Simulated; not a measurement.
# S4Cu2P2FeI2, PBE: a self-consistent calculation at fixed positions

Program: an electronic-structure code (development build), plane waves with its own PAW datasets. The cell is a stack of two films. It was generated, and needn't be a real material.

## Input

Lengths are in Å, energies in eV and positions fractional. Keys for the starting density, mixing and convergence are left out.

```yaml
crystal:
  lattice:
    - [3.757762, 0.012083, -0.014253]
    - [-0.022057, -6.801964, 0.042653]
    - [-0.03674, -0.060225, 9.618412]
  atoms:
    - { symbol: S, position: [0.5607, 0.313145, 0.071296] }
    - { symbol: S, position: [0.071973, 0.218343, 0.336872] }
    - { symbol: S, position: [0.083956, 0.924852, 0.089164] }
    - { symbol: S, position: [0.560754, 0.758263, 0.372177] }
    - { symbol: Cu, position: [0.61328, 0.642786, 0.131879], spin: 1.0 }
    - { symbol: Cu, position: [0.146708, 0.528161, 0.415173], spin: 1.0 }
    - { symbol: P, position: [0.538082, 0.053126, 0.203725] }
    - { symbol: P, position: [0.049838, 0.893953, 0.504545] }
    - { symbol: Fe, position: [0.7223, 0.079983, 0.894113], spin: 4.0 }
    - { symbol: I, position: [0.233505, 0.953583, 0.678508] }
    - { symbol: I, position: [0.739355, 0.442077, 0.711969] }
kpoints:
  mp_grid: { grid: [5, 3, 2], shift: [0.5, 0.5, 0.5] }
magnetization:
  spin_polarized: true
scf:
  occupations: { method: fermi_dirac }
hamiltonian:
  pseudopotentials: { kind: paw }
  xc: pbe
basis:
  ecutwfc: 420
```

## Result

- Free energy: -37867.9422 eV per cell, -3442.5402 eV per atom (its zero depends on the PAW datasets)
- Energy extrapolated to zero smearing: -37867.8440 eV per cell
- Valence electrons: 122
- k-points at the start of the run: 15
- Spin: collinear
- Total spin moment of the cell: about 3.7 μB

Electrons near each atom are the smooth valence density's integral over a sphere (radii in Å: S 1.32, Cu 1.40, P 1.39, Fe 1.40, I 1.40). The spheres may overlap, only waves up to 11 Å⁻¹ are summed, and the values aren't ionic charges. The spin moments are the program's own, from other spheres that don't overlap.

| Atom | Electrons | Spin moment, μB |
|---|---|---|
| S 1 | 5.39 | 0.09 |
| S 2 | 5.23 | 0.03 |
| S 3 | 5.38 | 0.04 |
| S 4 | 5.39 | 0.01 |
| Cu 5 | 18.25 | 0.04 |
| Cu 6 | 18.45 | 0.01 |
| P 7 | 4.68 | 0.01 |
| P 8 | 5.62 | -0.01 |
| Fe 9 | 15.05 | 3.09 |
| I 10 | 15.67 | 0.01 |
| I 11 | 15.06 | 0.06 |

Long-wave Fourier components of the smooth valence density, as its integral over the cell times exp(-iG·r), in electrons:

| h k l | d, Å | Re | Im |
|---|---|---|---|
| 0 0 1 | 9.618 | -2.29 | -1.72 |
| 0 1 0 | 6.801 | -4.96 | 7.67 |
| 0 1 1 | 5.586 | 28.4 | 12.9 |
| 0 1 -1 | 5.521 | -0.77 | -22.8 |
| 0 0 2 | 4.809 | -7.41 | -6.62 |
| 0 1 2 | 3.950 | 13.9 | 3.72 |
| 0 1 -2 | 3.904 | -15.5 | 2.14 |
| 1 0 0 | 3.758 | -4.39 | 9.35 |
| 1 0 -1 | 3.509 | -13.1 | 25.0 |
| 1 0 1 | 3.491 | -27.7 | 34.0 |
| 0 2 0 | 3.401 | 30.7 | -12.2 |
| 1 -1 0 | 3.298 | -5.33 | -0.98 |
| 1 1 0 | 3.280 | 8.54 | -12.0 |
| 0 2 1 | 3.219 | -31.5 | 2.41 |

This state isn't known to be the ground state.
